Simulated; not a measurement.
# Br4Os, r2SCAN: a self-consistent calculation at fixed positions

Program: an electronic-structure code (development build), plane waves with its own PAW datasets. The cell is a known structure type with other elements put in, at an estimated volume. It was generated, and needn't be a real material.

## Input

Lengths are in Å, energies in eV and positions fractional. Keys for the starting density, mixing and convergence are left out.

```yaml
crystal:
  lattice:
    - [4.223865, 4.435352, 0.0]
    - [4.223865, -4.435352, 0.0]
    - [0.0, 0.0, -3.792902]
  atoms:
    - { symbol: Br, position: [0.1894, 0.8106, 0.5] }
    - { symbol: Br, position: [0.8106, 0.1894, 0.5] }
    - { symbol: Os, position: [0.0, 0.0, 0.0] }
    - { symbol: Br, position: [0.2852, 0.2852, 0.0] }
    - { symbol: Br, position: [0.7148, 0.7148, 0.0] }
kpoints:
  mp_grid: { grid: [3, 3, 5], shift: [0.0, 0.0, 0.5] }
magnetization:
  spin_polarized: false
scf:
  occupations: { method: fermi_dirac }
  lower_state_search: "off"
hamiltonian:
  pseudopotentials: { kind: paw }
  xc: r2scan
basis:
  ecutwfc: 500
```

## Result

- Free energy: -22569.9482 eV per cell, -4513.9896 eV per atom (its zero depends on the PAW datasets)
- Energy extrapolated to zero smearing: -22569.8503 eV per cell
- Valence electrons: 44
- k-points at the start of the run: 12
- Spin: not polarised

Electrons near each atom are the smooth valence density's integral over a sphere (radii in Å: Br 1.40, Os 1.40). The spheres may overlap, only waves up to 11 Å⁻¹ are summed, and the values aren't ionic charges.

| Atom | Electrons |
|---|---|
| Br 1 | 6.13 |
| Br 2 | 6.13 |
| Os 3 | 14.78 |
| Br 4 | 6.09 |
| Br 5 | 6.09 |

Long-wave Fourier components of the smooth valence density, as its integral over the cell times exp(-iG·r), in electrons:

| h k l | d, Å | Re | Im |
|---|---|---|---|
| 0 1 0 | 6.117 | 15.4 | 0.00 |
| 1 0 0 | 6.117 | 15.4 | 0.00 |
| 1 -1 0 | 4.435 | 14.6 | 0.00 |
| 1 1 0 | 4.224 | 12.3 | 0.00 |
| 0 0 1 | 3.793 | 10.9 | 0.00 |
| 0 1 1 | 3.224 | 5.90 | 0.00 |
| 0 1 -1 | 3.224 | 5.90 | 0.00 |
| 1 0 1 | 3.224 | 5.90 | 0.00 |
| 1 0 -1 | 3.224 | 5.90 | 0.00 |
| 0 2 0 | 3.059 | -0.26 | 0.00 |
| 2 0 0 | 3.059 | -0.26 | 0.00 |
| 1 -1 1 | 2.883 | 17.6 | 0.00 |
| 1 -1 -1 | 2.883 | 17.6 | 0.00 |
| 1 1 1 | 2.822 | -1.11 | 0.00 |

This state isn't known to be the ground state.
